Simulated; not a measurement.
# MgTl, r2SCAN: a self-consistent calculation at fixed positions

Program: an electronic-structure code (development build), plane waves with its own PAW datasets. The cell is strained, with displaced atoms. It was generated, and needn't be a real material.

## Input

Lengths are in Å, energies in eV and positions fractional. Keys for the starting density, mixing and convergence are left out.

```yaml
crystal:
  lattice:
    - [3.560538, 0.003956, 0.004561]
    - [0.003956, 3.556012, -0.004664]
    - [0.004561, -0.004664, 3.589436]
  atoms:
    - { symbol: Mg, position: [0.014155, 0.996431, 0.014279] }
    - { symbol: Tl, position: [0.518135, 0.538964, 0.468332] }
kpoints:
  mp_grid: { grid: [5, 5, 5], shift: [0.0, 0.5, 0.0] }
magnetization:
  spin_polarized: false
scf:
  occupations: { method: fermi_dirac, width: 0.0353 }
  lower_state_search: "off"
hamiltonian:
  pseudopotentials: { kind: paw }
  xc: r2scan
basis:
  ecutwfc: 500
```

## Result

- Free energy: -13384.9712 eV per cell, -6692.4856 eV per atom (its zero depends on the PAW datasets)
- Energy extrapolated to zero smearing: -13384.9690 eV per cell
- Valence electrons: 23
- k-points at the start of the run: 63
- Spin: not polarised

Electrons near each atom are the smooth valence density's integral over a sphere (radii in Å: Mg 1.40, Tl 1.40). The spheres may overlap, only waves up to 11 Å⁻¹ are summed, and the values aren't ionic charges.

| Atom | Electrons |
|---|---|
| Mg 1 | 8.83 |
| Tl 2 | 11.42 |

Long-wave Fourier components of the smooth valence density, as its integral over the cell times exp(-iG·r), in electrons:

| h k l | d, Å | Re | Im |
|---|---|---|---|
| 0 0 1 | 3.589 | -0.53 | -2.33 |
| 1 0 0 | 3.561 | -0.60 | 0.26 |
| 0 1 0 | 3.556 | -0.35 | 2.16 |
| 1 0 1 | 2.531 | 11.9 | -0.69 |
| 0 1 -1 | 2.530 | 11.5 | -1.66 |
| 1 0 -1 | 2.525 | 11.8 | -1.70 |
| 0 1 1 | 2.523 | 12.0 | -0.69 |
| 1 1 0 | 2.519 | 11.6 | -2.37 |
| 1 -1 0 | 2.513 | 11.9 | 0.00 |
| 1 -1 1 | 2.062 | 1.97 | -2.47 |
| 1 1 -1 | 2.062 | 2.48 | 2.26 |
| 1 1 1 | 2.062 | 1.85 | -0.28 |
| 1 -1 -1 | 2.055 | 1.89 | 0.14 |
| 0 0 2 | 1.795 | 8.07 | 0.21 |

This state isn't known to be the ground state.
